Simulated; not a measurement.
# IrF6Ba, PBE: a self-consistent calculation at fixed positions

Program: an electronic-structure code (development build), plane waves with its own PAW datasets. The cell is strained, with displaced atoms. It was generated, and needn't be a real material.

## Input

Lengths are in Å, energies in eV and positions fractional. Keys for the starting density, mixing and convergence are left out.

```yaml
crystal:
  lattice:
    - [3.513627, 2.128106, 2.392801]
    - [-3.553812, 2.152408, 2.432648]
    - [0.000953, -4.196221, 2.338591]
  atoms:
    - { symbol: Ir, position: [0.020517, 0.043391, 0.991902] }
    - { symbol: F, position: [0.240734, 0.316482, 0.95205] }
    - { symbol: F, position: [0.922505, 0.255586, 0.316292] }
    - { symbol: F, position: [0.323734, 0.922478, 0.211167] }
    - { symbol: F, position: [0.743952, 0.645539, 0.049217] }
    - { symbol: F, position: [0.09276, 0.763216, 0.659207] }
    - { symbol: F, position: [0.662767, 0.064234, 0.735666] }
    - { symbol: Ba, position: [0.504572, 0.504065, 0.513476] }
kpoints:
  mp_grid: { grid: [4, 4, 4], shift: [0.0, 0.5, 0.0] }
magnetization:
  spin_polarized: false
scf:
  occupations: { method: cold, width: 0.2055 }
  lower_state_search: "off"
hamiltonian:
  pseudopotentials: { kind: paw }
  xc: pbe
basis:
  ecutwfc: 420
```

## Result

- Free energy: -22735.1958 eV per cell, -2841.8995 eV per atom (its zero depends on the PAW datasets)
- Energy extrapolated to zero smearing: -22735.1913 eV per cell
- Valence electrons: 69
- k-points at the start of the run: 32
- Spin: not polarised

Electrons near each atom are the smooth valence density's integral over a sphere (radii in Å: Ir 1.40, F 0.96, Ba 1.40). The spheres may overlap, only waves up to 11 Å⁻¹ are summed, and the values aren't ionic charges.

| Atom | Electrons |
|---|---|
| Ir 1 | 17.25 |
| F 2 | 6.97 |
| F 3 | 6.77 |
| F 4 | 6.78 |
| F 5 | 6.67 |
| F 6 | 6.71 |
| F 7 | 6.73 |
| Ba 8 | 7.38 |

Long-wave Fourier components of the smooth valence density, as its integral over the cell times exp(-iG·r), in electrons:

| h k l | d, Å | Re | Im |
|---|---|---|---|
| 0 1 0 | 4.732 | 11.8 | -3.53 |
| 0 0 1 | 4.691 | 14.1 | 0.81 |
| 1 0 0 | 4.672 | 11.8 | -2.13 |
| 0 1 -1 | 3.636 | 12.5 | -5.22 |
| 1 0 -1 | 3.615 | 11.9 | -1.77 |
| 1 -1 0 | 3.534 | 10.1 | 0.71 |
| 1 1 0 | 3.149 | 8.86 | -6.51 |
| 0 1 1 | 3.093 | 6.29 | -1.83 |
| 1 0 1 | 3.072 | 7.51 | -3.03 |
| 1 1 -1 | 2.922 | 14.0 | -7.48 |
| 1 -1 -1 | 2.826 | 16.0 | -0.60 |
| 1 -1 1 | 2.819 | 16.6 | 1.25 |
| 1 1 1 | 2.387 | -22.5 | -5.97 |
| 0 2 0 | 2.366 | 0.67 | -3.54 |

This state isn't known to be the ground state.
